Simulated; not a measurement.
# O8V4, BLYP: a self-consistent calculation at fixed positions

Program: an electronic-structure code (development build), plane waves with its own PAW datasets. The cell is strained, with displaced atoms. It was generated, and needn't be a real material.

## Input

Lengths are in Å, energies in eV and positions fractional. Keys for the starting density, mixing and convergence are left out.

```yaml
crystal:
  lattice:
    - [4.43177161, 2.61851051, -0.02028665]
    - [4.49083341, -2.71159715, -0.04727659]
    - [0.05702147, -0.02146769, -4.44113366]
  atoms:
    - { symbol: O, position: [0.10665662, 0.12263264, 0.20328938] }
    - { symbol: O, position: [0.88106534, 0.89013167, 0.78155192] }
    - { symbol: V, position: [0.27047201, 0.71261764, 0.02353484] }
    - { symbol: V, position: [0.73925005, 0.27098155, 0.03166561] }
    - { symbol: V, position: [0.23698007, 0.26285979, 0.49570391] }
    - { symbol: V, position: [0.73762883, 0.76795372, 0.50607212] }
    - { symbol: O, position: [0.38563373, 0.88814369, 0.69779592] }
    - { symbol: O, position: [0.09584162, 0.64929903, 0.32059711] }
    - { symbol: O, position: [0.62051425, 0.12535445, 0.29045337] }
    - { symbol: O, position: [0.9045087, 0.3715381, 0.71970981] }
    - { symbol: O, position: [0.57482682, 0.61847095, 0.21813297] }
    - { symbol: O, position: [0.39989585, 0.37940063, 0.83378853] }
kpoints:
  mp_grid: { grid: [4, 4, 4], shift: [0.0, 0.0, 0.0] }
magnetization:
  spin_polarized: false
scf:
  occupations: { method: fermi_dirac, width: 0.0236 }
  lower_state_search: "off"
hamiltonian:
  pseudopotentials: { kind: paw }
  xc: blyp
basis:
  ecutwfc: 420
```

## Result

- Free energy: -16235.9405 eV per cell, -1352.9950 eV per atom (its zero depends on the PAW datasets)
- Energy extrapolated to zero smearing: -16235.9349 eV per cell
- Valence electrons: 100
- k-points at the start of the run: 36
- Spin: not polarised

Electrons near each atom are the smooth valence density's integral over a sphere (radii in Å: O 0.95, V 1.40). The spheres may overlap, only waves up to 11 Å⁻¹ are summed, and the values aren't ionic charges.

| Atom | Electrons |
|---|---|
| O 1 | 5.83 |
| O 2 | 5.79 |
| V 3 | 14.82 |
| V 4 | 15.05 |
| V 5 | 13.79 |
| V 6 | 14.27 |
| O 7 | 5.82 |
| O 8 | 5.93 |
| O 9 | 5.95 |
| O 10 | 5.83 |
| O 11 | 5.99 |
| O 12 | 5.88 |

Long-wave Fourier components of the smooth valence density, as its integral over the cell times exp(-iG·r), in electrons:

| h k l | d, Å | Re | Im |
|---|---|---|---|
| 0 1 0 | 4.618 | -2.25 | -0.50 |
| 1 0 0 | 4.532 | -2.02 | -0.20 |
| 1 1 0 | 4.460 | 2.20 | 1.12 |
| 0 0 1 | 4.440 | -0.31 | -3.50 |
| 0 1 1 | 3.231 | -4.90 | -1.69 |
| 1 1 1 | 3.179 | 35.7 | -4.76 |
| 1 0 1 | 3.175 | -3.70 | 0.77 |
| 0 1 -1 | 3.171 | -3.75 | -3.36 |
| 1 0 -1 | 3.168 | -2.60 | -1.51 |
| 1 1 -1 | 3.115 | 34.4 | 5.29 |
| 1 -1 0 | 2.664 | 0.47 | 4.40 |
| 1 2 0 | 2.620 | -6.10 | 0.50 |
| 2 1 0 | 2.573 | -3.76 | 0.32 |
| 0 2 0 | 2.309 | -24.8 | 1.29 |

This state isn't known to be the ground state.
